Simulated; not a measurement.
# DyS2Rb, r2SCAN: a self-consistent calculation at fixed positions

Program: an electronic-structure code (development build), plane waves with its own PAW datasets. The cell is strained, with displaced atoms. It was generated, and needn't be a real material.

## Input

Lengths are in Å, energies in eV and positions fractional. Keys for the starting density, mixing and convergence are left out.

```yaml
crystal:
  lattice:
    - [2.029501, 3.513848, 0.031914]
    - [-2.048558, 3.524851, 0.004576]
    - [0.057716, -2.306649, 7.899421]
  atoms:
    - { symbol: Dy, position: [0.506304, 0.496531, 0.501281] }
    - { symbol: S, position: [0.224712, 0.221581, 0.692415] }
    - { symbol: S, position: [0.761145, 0.766351, 0.282652] }
    - { symbol: Rb, position: [0.001022, 0.011293, 0.006174] }
kpoints:
  mp_grid: { grid: [5, 5, 3], shift: [0.5, 0.0, 0.0] }
magnetization:
  spin_polarized: false
scf:
  occupations: { method: gaussian, width: 0.0711 }
  lower_state_search: standard
hamiltonian:
  pseudopotentials: { kind: paw }
  xc: r2scan
basis:
  ecutwfc: 500
```

## Result

- Free energy: -15710.8261 eV per cell, -3927.7065 eV per atom (its zero depends on the PAW datasets)
- Energy extrapolated to zero smearing: -15710.7970 eV per cell
- Valence electrons: 41
- k-points at the start of the run: 38
- Spin: not polarised

Electrons near each atom are the smooth valence density's integral over a sphere (radii in Å: Dy 1.40, S 1.32, Rb 1.40). The spheres may overlap, only waves up to 11 Å⁻¹ are summed, and the values aren't ionic charges.

| Atom | Electrons |
|---|---|
| Dy 1 | 17.66 |
| S 2 | 5.36 |
| S 3 | 5.32 |
| Rb 4 | 7.48 |

Long-wave Fourier components of the smooth valence density, as the integral over the cell of the density times exp(-iG·r), in electrons:

| h k l | d, Å | Re | Im |
|---|---|---|---|
| 0 0 1 | 7.911 | -13.5 | -0.42 |
| 0 0 2 | 3.955 | 13.7 | -1.70 |
| 0 1 0 | 3.495 | -7.85 | -0.62 |
| 1 0 0 | 3.490 | -8.02 | 0.55 |
| 1 1 -1 | 3.476 | -8.61 | -0.05 |
| 0 1 -1 | 3.395 | 12.0 | 0.51 |
| 1 1 0 | 3.383 | 12.1 | -1.14 |
| 1 0 -1 | 3.360 | 11.9 | -0.06 |
| 1 0 1 | 3.050 | 22.0 | -0.15 |
| 0 1 1 | 3.030 | 21.8 | 0.31 |
| 1 1 -2 | 3.013 | 22.0 | -0.42 |
| 0 1 -2 | 2.845 | -6.19 | -0.69 |
| 1 1 1 | 2.841 | -5.77 | 0.28 |
| 1 0 -2 | 2.805 | -6.10 | 0.31 |

This state isn't known to be the ground state. Spin polarisation was switched off, and a magnetic state may lie much lower.
